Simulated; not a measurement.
# CsHgCl3, a composed functional: a self-consistent calculation at fixed positions

Program: an electronic-structure code (development build), plane waves with its own PAW datasets. The cell is a known structure type with other elements put in, at an estimated volume, with no exact symmetry. It was generated, and needn't be a real material.

## Input

Lengths are in Å, energies in eV and positions fractional. Keys for the starting density, mixing and convergence are left out.

```yaml
crystal:
  lattice:
    - [5.35630923, 0.06751225, 0.01300066]
    - [0.06751225, 5.39621722, 0.00579444]
    - [0.01300066, 0.00579444, 5.29127007]
  atoms:
    - { symbol: Cs, position: [0.01554, 0.96656, 0.945271] }
    - { symbol: Hg, position: [0.508615, 0.518319, 0.521823] }
    - { symbol: Cl, position: [0.009624, 0.492238, 0.5051] }
    - { symbol: Cl, position: [0.508521, 0.983678, 0.476183] }
    - { symbol: Cl, position: [0.511873, 0.527832, 0.983931] }
kpoints:
  mp_grid: { grid: [4, 4, 4], shift: [0.0, 0.0, 0.5] }
magnetization:
  spin_polarized: false
scf:
  occupations: { method: fermi_dirac }
  lower_state_search: "off"
hamiltonian:
  pseudopotentials: { kind: paw }
  xc: { exchange: r2scan, correlation: pbe }
basis:
  ecutwfc: 500
```

## Result

- Free energy: -22769.4687 eV per cell, -4553.8937 eV per atom (its zero depends on the PAW datasets)
- Energy extrapolated to zero smearing: -22769.4681 eV per cell
- Valence electrons: 50
- k-points at the start of the run: 32
- Spin: not polarised

Electrons near each atom are the smooth valence density's integral over a sphere (radii in Å: Cs 1.40, Hg 1.40, Cl 1.28). The spheres may overlap, only waves up to 11 Å⁻¹ are summed, and the values aren't ionic charges.

| Atom | Electrons |
|---|---|
| Cs 1 | 6.69 |
| Hg 2 | 18.41 |
| Cl 3 | 6.24 |
| Cl 4 | 6.24 |
| Cl 5 | 6.27 |

Long-wave Fourier components of the smooth valence density, as its integral over the cell times exp(-iG·r), in electrons:

| h k l | d, Å | Re | Im |
|---|---|---|---|
| 0 1 0 | 5.395 | -16.4 | 4.53 |
| 1 0 0 | 5.355 | -16.4 | 0.70 |
| 0 0 1 | 5.291 | -16.6 | 4.24 |
| 1 1 0 | 3.849 | 14.0 | -3.31 |
| 0 1 1 | 3.781 | 13.3 | -2.10 |
| 0 1 -1 | 3.774 | 14.3 | 1.59 |
| 1 0 1 | 3.773 | 13.8 | -0.97 |
| 1 0 -1 | 3.755 | 13.7 | -0.61 |
| 1 -1 0 | 3.754 | 14.0 | 1.26 |
| 1 1 1 | 3.120 | 1.71 | 5.35 |
| 1 1 -1 | 3.105 | 1.17 | -1.89 |
| 1 -1 1 | 3.064 | 1.25 | 1.27 |
| 1 -1 -1 | 3.059 | 0.74 | -5.77 |
| 0 2 0 | 2.697 | 21.8 | -1.77 |

This state isn't known to be the ground state.
